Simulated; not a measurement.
# Te4CdAl2, BLYP: a self-consistent calculation at fixed positions

Program: an electronic-structure code (development build), plane waves with its own PAW datasets. The cell is a known structure type with other elements put in, at an estimated volume, with no exact symmetry. It was generated, and needn't be a real material.

## Input

Lengths are in Å, energies in eV and positions fractional. Keys for the starting density, mixing and convergence are left out.

```yaml
crystal:
  lattice:
    - [-0.05883168, 5.98122392, 0.16072179]
    - [6.00804259, -0.05883168, -0.05429005]
    - [3.02974403, 2.79796115, -6.17847707]
  atoms:
    - { symbol: Te, position: [0.377597, 0.372495, 0.750616] }
    - { symbol: Te, position: [0.623127, 0.123452, 0.256289] }
    - { symbol: Te, position: [0.879767, 0.877925, 0.74585] }
    - { symbol: Te, position: [0.125505, 0.62388, 0.249252] }
    - { symbol: Cd, position: [0.004516, 0.001127, 0.000965] }
    - { symbol: Al, position: [0.745313, 0.242398, 0.50912] }
    - { symbol: Al, position: [0.494581, 0.507444, 0.003043] }
kpoints:
  mp_grid: { grid: [3, 4, 3], shift: [0.0, 0.0, 0.5] }
magnetization:
  spin_polarized: false
scf:
  occupations: { method: fermi_dirac, width: 0.1431 }
  lower_state_search: "off"
hamiltonian:
  pseudopotentials: { kind: paw }
  xc: blyp
basis:
  ecutwfc: 420
```

## Result

- Free energy: -37343.0206 eV per cell, -5334.7172 eV per atom (its zero depends on the PAW datasets)
- Energy extrapolated to zero smearing: -37343.0201 eV per cell
- Valence electrons: 90
- k-points at the start of the run: 19
- Spin: not polarised

Electrons near each atom are the smooth valence density's integral over a sphere (radii in Å: Te 1.40, Cd 1.40, Al 1.40). The spheres may overlap, only waves up to 11 Å⁻¹ are summed, and the values aren't ionic charges.

| Atom | Electrons |
|---|---|
| Te 1 | 14.28 |
| Te 2 | 14.26 |
| Te 3 | 14.30 |
| Te 4 | 14.28 |
| Cd 5 | 19.01 |
| Al 6 | 2.13 |
| Al 7 | 2.06 |

Long-wave Fourier components of the smooth valence density, as the integral over the cell of the density times exp(-iG·r), in electrons:

| h k l | d, Å | Re | Im |
|---|---|---|---|
| 0 0 1 | 6.224 | 17.1 | -0.04 |
| 1 0 0 | 5.500 | 15.6 | 0.85 |
| 0 1 1 | 5.446 | 15.3 | 1.97 |
| 0 1 0 | 5.374 | 16.0 | -1.99 |
| 1 0 1 | 5.279 | 15.6 | -2.65 |
| 1 -1 0 | 4.276 | 16.0 | -0.64 |
| 1 1 1 | 4.196 | 15.8 | -0.53 |
| 1 -1 -1 | 3.610 | 16.4 | -43.8 |
| 1 1 0 | 3.521 | 16.7 | 42.4 |
| 1 0 -1 | 3.496 | 14.2 | -1.78 |
| 1 -1 1 | 3.445 | 16.9 | 41.7 |
| 0 1 2 | 3.442 | 14.7 | -0.40 |
| 1 1 2 | 3.440 | 15.6 | -42.9 |
| 0 1 -1 | 3.387 | 12.9 | 0.46 |

This state isn't known to be the ground state.
